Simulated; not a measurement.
# F6CdPt, a composed functional: a self-consistent calculation at fixed positions

Program: an electronic-structure code (development build), plane waves with its own PAW datasets. The cell matches entry 1536607 of the Crystallography Open Database, at 1.003 times its volume per atom.

## Input

Lengths are in Å, energies in eV and positions fractional. Keys for the starting density, mixing and convergence are left out.

```yaml
crystal:
  lattice:
    - [5.122878, 0.0, 0.0]
    - [-2.561439, 4.436544, 0.0]
    - [-2.561439, 1.478848, 4.878975]
  atoms:
    - { symbol: F, position: [0.248, 0.085, 0.787] }
    - { symbol: F, position: [0.915, 0.376, 0.787] }
    - { symbol: F, position: [0.624, 0.752, 0.787] }
    - { symbol: F, position: [0.752, 0.915, 0.213] }
    - { symbol: F, position: [0.085, 0.624, 0.213] }
    - { symbol: F, position: [0.376, 0.248, 0.213] }
    - { symbol: Cd, position: [0.5, 0.5, 0.5] }
    - { symbol: Pt, position: [0.0, 0.0, 0.0] }
kpoints:
  mp_grid: { grid: [3, 3, 2], shift: [0, 0, 0] }
magnetization:
  spin_polarized: false
scf:
  occupations: { method: cold, width: 0.0147 }
hamiltonian:
  pseudopotentials: { kind: paw }
  xc: { exchange: pbesol, correlation: pbesol, exx: { coeff: 0.19 } }
basis:
  ecutwfc: 420
```

## Result

The hybrid ran on the mesh above. Its free energy and density were then corrected to a 4×4×4 mesh, by adding the change that a PBEsol run showed between the two meshes.

- Free energy: -25423.8210 eV per cell, -3177.9776 eV per atom (its zero depends on the PAW datasets)
- Valence electrons: 80
- k-points at the start of the run: 10
- Spin: not polarised

Electrons near each atom are the smooth valence density's integral over a sphere (radii in Å: F 0.96, Cd 1.40, Pt 1.40). The spheres may overlap, only waves up to 11 Å⁻¹ are summed, and the values aren't ionic charges.

| Atom | Electrons |
|---|---|
| F 1 | 6.76 |
| F 2 | 6.76 |
| F 3 | 6.76 |
| F 4 | 6.76 |
| F 5 | 6.76 |
| F 6 | 6.76 |
| Cd 7 | 18.60 |
| Pt 8 | 17.86 |

Long-wave Fourier components of the smooth valence density, as its integral over the cell times exp(-iG·r), in electrons:

| h k l | d, Å | Re | Im |
|---|---|---|---|
| 0 0 1 | 4.879 | 6.48 | 0.00 |
| 0 1 0 | 4.246 | -0.57 | 0.00 |
| 1 0 0 | 4.246 | -0.57 | 0.00 |
| 1 -1 -1 | 4.246 | -0.57 | 0.00 |
| 0 1 1 | 3.794 | 30.6 | 0.00 |
| 1 0 -1 | 3.794 | 30.6 | 0.00 |
| 1 -1 0 | 3.794 | 30.6 | 0.00 |
| 1 0 1 | 2.823 | 21.1 | 0.00 |
| 1 -1 -2 | 2.823 | 21.1 | 0.00 |
| 0 1 -1 | 2.823 | 21.1 | 0.00 |
| 1 1 0 | 2.561 | 6.61 | 0.00 |
| 1 -2 -1 | 2.561 | 6.60 | 0.00 |
| 2 -1 -1 | 2.561 | 6.61 | 0.00 |
| 0 1 2 | 2.443 | -3.55 | 0.00 |

This state isn't known to be the ground state.
